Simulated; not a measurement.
# Rh4P2, PBE with spin-orbit coupling: a self-consistent calculation at fixed positions

Program: an electronic-structure code (development build), plane waves with its own PAW datasets. The cell matches entry 1539071 of the Crystallography Open Database, at 1.049 times its volume per atom.

## Input

Lengths are in Å, energies in eV and positions fractional. Keys for the starting density, mixing and convergence are left out.

```yaml
crystal:
  lattice:
    - [2.793047, 5.586094, 2.793047]
    - [2.793047, 0.0, 2.793047]
    - [-2.793047, 0.0, 2.793047]
  atoms:
    - { symbol: Rh, position: [0.25, 0.25, 0.0], spin: 1, spin_axis: [-0.70711, 0.0, 0.70711] }
    - { symbol: Rh, position: [0.75, 0.25, 0.5], spin: 1, spin_axis: [-0.70711, 0.0, 0.70711] }
    - { symbol: Rh, position: [0.25, 0.75, 0.5], spin: 1, spin_axis: [-0.70711, 0.0, 0.70711] }
    - { symbol: Rh, position: [0.75, 0.75, 0.0], spin: 1, spin_axis: [-0.70711, 0.0, 0.70711] }
    - { symbol: P, position: [0.0, 0.0, 0.0] }
    - { symbol: P, position: [0.5, 0.0, 0.5] }
kpoints:
  mp_grid: { grid: [3, 6, 5], shift: [0.5, 0.0, 0.5] }
magnetization:
  noncollinear: true
  spin_orbit: true
scf:
  occupations: { method: cold, width: 0.0175 }
hamiltonian:
  pseudopotentials: { kind: paw_fr }
  xc: pbe
basis:
  ecutwfc: 420
```

## Result

- Free energy: -27134.7387 eV per cell, -4522.4564 eV per atom (its zero depends on the PAW datasets)
- Energy extrapolated to zero smearing: -27134.7386 eV per cell
- Valence electrons: 78
- k-points at the start of the run: 24
- Spin: spinor wavefunctions, with every site's spin moment under 0.01 μB

Electrons near each atom are the smooth valence density's integral over a sphere (radii in Å: Rh 1.40, P 1.39). The spheres may overlap, only waves up to 11 Å⁻¹ are summed, and the values aren't ionic charges.

| Atom | Electrons |
|---|---|
| Rh 1 | 16.51 |
| Rh 2 | 16.51 |
| Rh 3 | 16.51 |
| Rh 4 | 16.51 |
| P 5 | 5.30 |
| P 6 | 5.30 |

Long-wave Fourier components of the smooth valence density, as its integral over the cell times exp(-iG·r), in electrons:

| h k l | d, Å | Re | Im |
|---|---|---|---|
| 0 1 0 | 3.225 | 3.97 | 0.00 |
| 1 0 1 | 3.225 | 3.97 | 0.00 |
| 1 0 -1 | 3.225 | 3.97 | 0.00 |
| 2 1 0 | 3.225 | 3.97 | 0.00 |
| 1 1 1 | 2.793 | -37.2 | 0.00 |
| 2 0 0 | 2.793 | -37.2 | 0.00 |
| 1 1 -1 | 2.793 | -37.2 | 0.00 |
| 1 -1 1 | 1.975 | 26.7 | 0.00 |
| 1 -1 -1 | 1.975 | 26.7 | 0.00 |
| 0 0 2 | 1.975 | 26.7 | 0.00 |
| 3 1 1 | 1.975 | 26.7 | 0.00 |
| 3 1 -1 | 1.975 | 26.7 | 0.00 |
| 2 2 0 | 1.975 | 26.7 | 0.00 |
| 0 1 2 | 1.684 | -0.30 | 0.00 |

This state isn't known to be the ground state.
